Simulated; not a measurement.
# Te3, PBE: a self-consistent calculation at fixed positions

Program: an electronic-structure code (development build), plane waves with its own PAW datasets. The cell is strained, with displaced atoms. It was generated, and needn't be a real material.

## Input

Lengths are in Å, energies in eV and positions fractional. Keys for the starting density, mixing and convergence are left out.

```yaml
crystal:
  lattice:
    - [2.131311, 3.917505, 0.033676]
    - [-2.271914, 3.998682, 0.007113]
    - [0.035304, 0.031298, 6.324408]
  atoms:
    - { symbol: Te, position: [0.838778, 0.178268, 0.336455] }
    - { symbol: Te, position: [0.008975, 0.702975, 0.679216] }
    - { symbol: Te, position: [0.293538, 0.965415, 0.011966] }
kpoints:
  mp_grid: { grid: [5, 5, 3], shift: [0.5, 0.0, 0.0] }
magnetization:
  spin_polarized: false
scf:
  occupations: { method: gaussian, width: 0.0174 }
  lower_state_search: "off"
hamiltonian:
  pseudopotentials: { kind: paw }
  xc: pbe
basis:
  ecutwfc: 420
```

## Result

- Free energy: -20939.5620 eV per cell, -6979.8540 eV per atom (its zero depends on the PAW datasets)
- Energy extrapolated to zero smearing: -20939.5620 eV per cell
- Valence electrons: 48
- k-points at the start of the run: 38
- Spin: not polarised

Electrons near each atom are the smooth valence density's integral over a sphere (radii in Å: Te 1.40). The spheres may overlap, only waves up to 11 Å⁻¹ are summed, and the values aren't ionic charges.

| Atom | Electrons |
|---|---|
| Te 1 | 14.02 |
| Te 2 | 13.94 |
| Te 3 | 14.00 |

Long-wave Fourier components of the smooth valence density, as its integral over the cell times exp(-iG·r), in electrons:

| h k l | d, Å | Re | Im |
|---|---|---|---|
| 0 0 1 | 6.324 | 0.68 | -0.38 |
| 1 1 0 | 3.956 | 7.97 | -1.50 |
| 0 1 0 | 3.907 | 12.6 | 3.05 |
| 1 0 0 | 3.788 | 13.9 | -1.90 |
| 1 1 1 | 3.370 | -15.5 | -24.8 |
| 1 1 -1 | 3.338 | 5.89 | -3.05 |
| 0 1 -1 | 3.332 | 25.3 | 9.93 |
| 0 1 1 | 3.316 | -7.52 | -4.44 |
| 1 0 1 | 3.272 | -2.67 | -9.05 |
| 1 0 -1 | 3.228 | -16.6 | -18.2 |
| 0 0 2 | 3.162 | -1.05 | -0.43 |
| 1 1 2 | 2.483 | 2.61 | -3.82 |
| 0 1 -2 | 2.464 | -4.97 | -3.39 |
| 1 1 -2 | 2.457 | -8.26 | -20.2 |

This state isn't known to be the ground state.
